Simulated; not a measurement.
# Pd4ZnSe, PBEsol with spin-orbit coupling: a self-consistent calculation at fixed positions

Program: an electronic-structure code (development build), plane waves with its own PAW datasets. The cell is a crystal's, with a point defect. It was generated, and needn't be a real material.

## Input

Lengths are in Å, energies in eV and positions fractional. Keys for the starting density, mixing and convergence are left out.

```yaml
crystal:
  lattice:
    - [4.047635, 0.178887, -0.078353]
    - [0.178887, 4.085622, -0.0036]
    - [-0.137616, -0.006324, 7.0199]
  atoms:
    - { symbol: Pd, position: [0.503383, 0.985476, 0.734159] }
    - { symbol: Pd, position: [0.991132, 0.491835, 0.724804] }
    - { symbol: Pd, position: [0.50421, 0.998564, 0.280556] }
    - { symbol: Pd, position: [0.008877, 0.998032, 0.997623] }
    - { symbol: Zn, position: [0.502935, 0.517732, 0.996479] }
    - { symbol: Se, position: [0.988899, 0.993647, 0.492639] }
kpoints:
  mp_grid: { grid: [5, 5, 3], shift: [0.5, 0.5, 0.0] }
magnetization:
  noncollinear: true
  spin_orbit: true
scf:
  occupations: { method: fermi_dirac }
hamiltonian:
  pseudopotentials: { kind: paw_fr }
  xc: pbesol
basis:
  ecutwfc: 420
```

## Result

- Free energy: -36340.6554 eV per cell, -6056.7759 eV per atom (its zero depends on the PAW datasets)
- Energy extrapolated to zero smearing: -36340.6016 eV per cell
- Valence electrons: 100
- k-points at the start of the run: 38
- Spin: spinor wavefunctions, with every site's spin moment under 0.01 μB

Electrons near each atom are the smooth valence density's integral over a sphere (radii in Å: Pd 1.40, Zn 1.40, Se 1.40). The spheres may overlap, only waves up to 11 Å⁻¹ are summed, and the values aren't ionic charges.

| Atom | Electrons |
|---|---|
| Pd 1 | 17.26 |
| Pd 2 | 17.24 |
| Pd 3 | 17.17 |
| Pd 4 | 17.19 |
| Zn 5 | 11.13 |
| Se 6 | 15.05 |

Long-wave Fourier components of the smooth valence density, as its integral over the cell times exp(-iG·r), in electrons:

| h k l | d, Å | Re | Im |
|---|---|---|---|
| 0 0 1 | 7.016 | 5.53 | 16.3 |
| 0 1 0 | 4.074 | 31.0 | 2.45 |
| 1 0 0 | 4.034 | 2.89 | 1.73 |
| 1 0 -1 | 3.557 | -5.61 | -13.7 |
| 0 1 1 | 3.524 | -9.93 | -12.6 |
| 0 1 -1 | 3.522 | -9.11 | 13.9 |
| 0 0 2 | 3.508 | -3.24 | 0.22 |
| 1 0 1 | 3.440 | -6.74 | 10.3 |
| 1 1 0 | 3.001 | -4.11 | -2.25 |
| 1 1 -1 | 2.788 | 11.3 | 8.50 |
| 1 -1 0 | 2.748 | -3.42 | 1.89 |
| 1 1 1 | 2.731 | 15.4 | -13.1 |
| 1 0 -2 | 2.699 | 22.8 | 3.47 |
| 0 1 2 | 2.659 | 2.51 | 6.89 |

This state isn't known to be the ground state.
